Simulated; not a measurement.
# SmCl2, PBEsol +U with spin-orbit coupling: a self-consistent calculation at fixed positions

Program: an electronic-structure code (development build), plane waves with its own PAW datasets. The cell is a known structure type with other elements put in, at an estimated volume. It was generated, and needn't be a real material.

## Input

Lengths are in Å, energies in eV and positions fractional. Keys for the starting density, mixing and convergence are left out.

```yaml
crystal:
  lattice:
    - [0.0, 3.40422508, 3.40422508]
    - [3.40422508, 0.0, 3.40422508]
    - [3.40422508, 3.40422508, 0.0]
  atoms:
    - { symbol: Sm, position: [0.0, 0.0, 0.0] }
    - { symbol: Cl, position: [0.25, 0.25, 0.25] }
    - { symbol: Cl, position: [0.75, 0.75, 0.75] }
kpoints:
  mp_grid: { grid: [5, 5, 5], shift: [0.0, 0.0, 0.0] }
magnetization:
  noncollinear: true
  spin_orbit: true
scf:
  occupations: { method: gaussian, width: 0.0285 }
hamiltonian:
  pseudopotentials: { kind: paw_fr }
  xc: pbesol
  hubbard:
    projectors: all-electron-ortho-atomic
    sites: [{ species: Sm, l: f, u: 2.65, j: 0.66 }]
basis:
  ecutwfc: 420
```

## Result

- Free energy: -10280.1888 eV per cell, -3426.7296 eV per atom (its zero depends on the PAW datasets)
- Energy extrapolated to zero smearing: -10280.1888 eV per cell
- Valence electrons: 30
- k-points at the start of the run: 10
- Spin: spinor wavefunctions, with every site's spin moment under 0.01 μB

Electrons near each atom are the smooth valence density's integral over a sphere (radii in Å: Sm 1.40, Cl 1.28). The spheres may overlap, only waves up to 11 Å⁻¹ are summed, and the values aren't ionic charges.

| Atom | Electrons |
|---|---|
| Sm 1 | 13.76 |
| Cl 2 | 6.26 |
| Cl 3 | 6.26 |

Eigenvalues of the Hubbard occupation matrices (spin and orbital together):

- Sm 1 4f: 0.00 0.00 0.00 0.00 0.00 0.00 0.01 0.01 0.99 0.99 0.99 0.99 0.99 0.99

Long-wave Fourier components of the smooth valence density, as the integral over the cell of the density times exp(-iG·r), in electrons:

| h k l | d, Å | Re | Im |
|---|---|---|---|
| 0 0 1 | 3.931 | 10.9 | 0.00 |
| 0 1 0 | 3.931 | 10.9 | 0.00 |
| 1 0 0 | 3.931 | 10.9 | 0.00 |
| 1 1 1 | 3.931 | 10.9 | 0.00 |
| 0 1 1 | 3.404 | 1.54 | 0.00 |
| 1 0 1 | 3.404 | 1.54 | 0.00 |
| 1 1 0 | 3.404 | 1.54 | 0.00 |
| 0 1 -1 | 2.407 | 11.7 | 0.00 |
| 1 0 -1 | 2.407 | 11.7 | 0.00 |
| 1 1 2 | 2.407 | 11.7 | 0.00 |
| 1 2 1 | 2.407 | 11.7 | 0.00 |
| 1 -1 0 | 2.407 | 11.7 | 0.00 |
| 2 1 1 | 2.407 | 11.7 | 0.00 |
| 0 1 2 | 2.053 | 5.52 | 0.00 |

A later search on this cell and these settings reached a lower state, so the state above isn't the ground state. An open f shell has many self-consistent states, and a run often ends in a higher one.
